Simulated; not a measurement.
# Li2Y4O8, PBE: a self-consistent calculation at fixed positions

Program: an electronic-structure code (development build), plane waves with its own PAW datasets. The cell is a slab in vacuum. It was generated, and needn't be a real material.

## Input

Lengths are in Å, energies in eV and positions fractional. Keys for the starting density, mixing and convergence are left out.

```yaml
crystal:
  lattice:
    - [6.629953, 0.0, 0.0]
    - [3.29838, -5.729627, 0.0]
    - [0.0, 0.0, 21.93376631]
  atoms:
    - { symbol: Li, position: [0.230654, 0.221189, 0.54540095] }
    - { symbol: Li, position: [0.554597, 0.570581, 0.60518202] }
    - { symbol: "Y", position: [0.730114, 0.721762, 0.45267499] }
    - { symbol: "Y", position: [0.886014, 0.893876, 0.57583218] }
    - { symbol: "Y", position: [0.227716, 0.726625, 0.45384122] }
    - { symbol: "Y", position: [0.722889, 0.229798, 0.4520811] }
    - { symbol: O, position: [0.409355, 0.420588, 0.39481798] }
    - { symbol: O, position: [0.886041, 0.892181, 0.40060886] }
    - { symbol: O, position: [0.856721, 0.40984, 0.39760701] }
    - { symbol: O, position: [0.037652, 0.591085, 0.50754813] }
    - { symbol: O, position: [0.567637, 0.555156, 0.50144089] }
    - { symbol: O, position: [0.038686, 0.039035, 0.51002798] }
    - { symbol: O, position: [0.416812, 0.849055, 0.39510846] }
    - { symbol: O, position: [0.596736, 0.042091, 0.51143364] }
kpoints:
  mp_grid: { grid: [3, 3, 1], shift: [0.5, 0.0, 0.0] }
magnetization:
  spin_polarized: false
scf:
  occupations: { method: fermi_dirac }
hamiltonian:
  pseudopotentials: { kind: paw }
  xc: pbe
basis:
  ecutwfc: 420
efield:
  axis: 3
  dipole_correction: true
```

## Result

- Free energy: -20349.2474 eV per cell, -1453.5177 eV per atom (its zero depends on the PAW datasets)
- Energy extrapolated to zero smearing: -20348.9435 eV per cell
- Valence electrons: 98
- k-points at the start of the run: 5
- Spin: not polarised

Electrons near each atom are the smooth valence density's integral over a sphere (radii in Å: Li 1.40, Y 1.40, O 0.95). The spheres may overlap, only waves up to 11 Å⁻¹ are summed, and the values aren't ionic charges.

| Atom | Electrons |
|---|---|
| Li 1 | 2.47 |
| Li 2 | 2.31 |
| Y 3 | 9.38 |
| Y 4 | 8.99 |
| Y 5 | 9.28 |
| Y 6 | 9.31 |
| O 7 | 5.43 |
| O 8 | 5.58 |
| O 9 | 5.46 |
| O 10 | 5.67 |
| O 11 | 5.71 |
| O 12 | 5.67 |
| O 13 | 5.42 |
| O 14 | 5.67 |

Long-wave Fourier components of the smooth valence density, as its integral over the cell times exp(-iG·r), in electrons:

| h k l | d, Å | Re | Im |
|---|---|---|---|
| 0 0 1 | 21.934 | -88.6 | -15.4 |
| 0 0 2 | 10.967 | 64.2 | 25.4 |
| 0 0 3 | 7.311 | -34.4 | -26.5 |
| 1 0 0 | 5.746 | 2.47 | 17.6 |
| 1 1 0 | 5.731 | 13.2 | 9.38 |
| 0 1 0 | 5.730 | 2.09 | 16.8 |
| 1 0 1 | 5.558 | -1.41 | -12.5 |
| 1 0 -1 | 5.558 | -4.07 | -19.4 |
| 1 1 1 | 5.545 | -14.4 | -11.7 |
| 1 1 -1 | 5.545 | -9.14 | -5.94 |
| 0 1 1 | 5.544 | -0.82 | -11.1 |
| 0 1 -1 | 5.544 | -3.71 | -19.1 |
| 0 0 4 | 5.483 | 9.28 | 19.2 |
| 1 0 2 | 5.090 | 0.58 | 5.70 |

This state isn't known to be the ground state.
